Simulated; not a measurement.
# ErCl2, a composed functional: a self-consistent calculation at fixed positions

Program: an electronic-structure code (development build), plane waves with its own PAW datasets. The cell is a slab in vacuum. It was generated, and needn't be a real material.

## Input

Lengths are in Å, energies in eV and positions fractional. Keys for the starting density, mixing and convergence are left out.

```yaml
crystal:
  lattice:
    - [4.669092, 0.0, 0.0]
    - [2.332995, -4.554686, 0.0]
    - [0.0, 0.0, 19.3872211]
  atoms:
    - { symbol: Er, position: [0.76402, 0.633261, 0.56156687] }
    - { symbol: Cl, position: [0.342651, 0.500894, 0.43843313] }
    - { symbol: Cl, position: [0.481549, 0.212674, 0.48040106] }
kpoints:
  mp_grid: { grid: [4, 4, 1], shift: [0.0, 0.5, 0.0] }
magnetization:
  spin_polarized: false
scf:
  occupations: { method: fermi_dirac }
  lower_state_search: "off"
hamiltonian:
  pseudopotentials: { kind: paw }
  xc:
    exchange: { pbe: { weight: 1.0, kappa: 0.878, mu: 0.1393 } }
    correlation: lda
efield:
  axis: 3
  dipole_correction: true
basis:
  ecutwfc: 420
```

## Result

- Free energy: -14214.6471 eV per cell, -4738.2157 eV per atom (its zero depends on the PAW datasets)
- Energy extrapolated to zero smearing: -14214.3558 eV per cell
- Valence electrons: 36
- k-points at the start of the run: 8
- Spin: not polarised

Electrons near each atom are the smooth valence density's integral over a sphere (radii in Å: Er 1.40, Cl 1.28). The spheres may overlap, only waves up to 11 Å⁻¹ are summed, and the values aren't ionic charges.

| Atom | Electrons |
|---|---|
| Er 1 | 19.94 |
| Cl 2 | 7.27 |
| Cl 3 | 7.32 |

Long-wave Fourier components of the smooth valence density, as its integral over the cell times exp(-iG·r), in electrons:

| h k l | d, Å | Re | Im |
|---|---|---|---|
| 0 0 1 | 19.387 | -33.3 | 4.78 |
| 0 0 2 | 9.694 | 25.9 | -8.47 |
| 0 0 3 | 6.462 | -15.8 | 10.4 |
| 0 0 4 | 4.847 | 5.22 | -10.5 |
| 0 1 0 | 4.555 | -15.8 | 8.34 |
| 0 1 1 | 4.434 | 8.87 | -10.0 |
| 0 1 -1 | 4.434 | 19.9 | -4.71 |
| 1 0 0 | 4.156 | -5.88 | 12.5 |
| 1 1 0 | 4.154 | -12.7 | -1.84 |
| 0 1 2 | 4.122 | -0.52 | 9.62 |
| 0 1 -2 | 4.122 | -20.5 | -0.20 |
| 1 0 1 | 4.063 | -2.26 | -9.37 |
| 1 0 -1 | 4.063 | 13.6 | -13.7 |
| 1 1 1 | 4.062 | 17.7 | -4.41 |

This state isn't known to be the ground state.
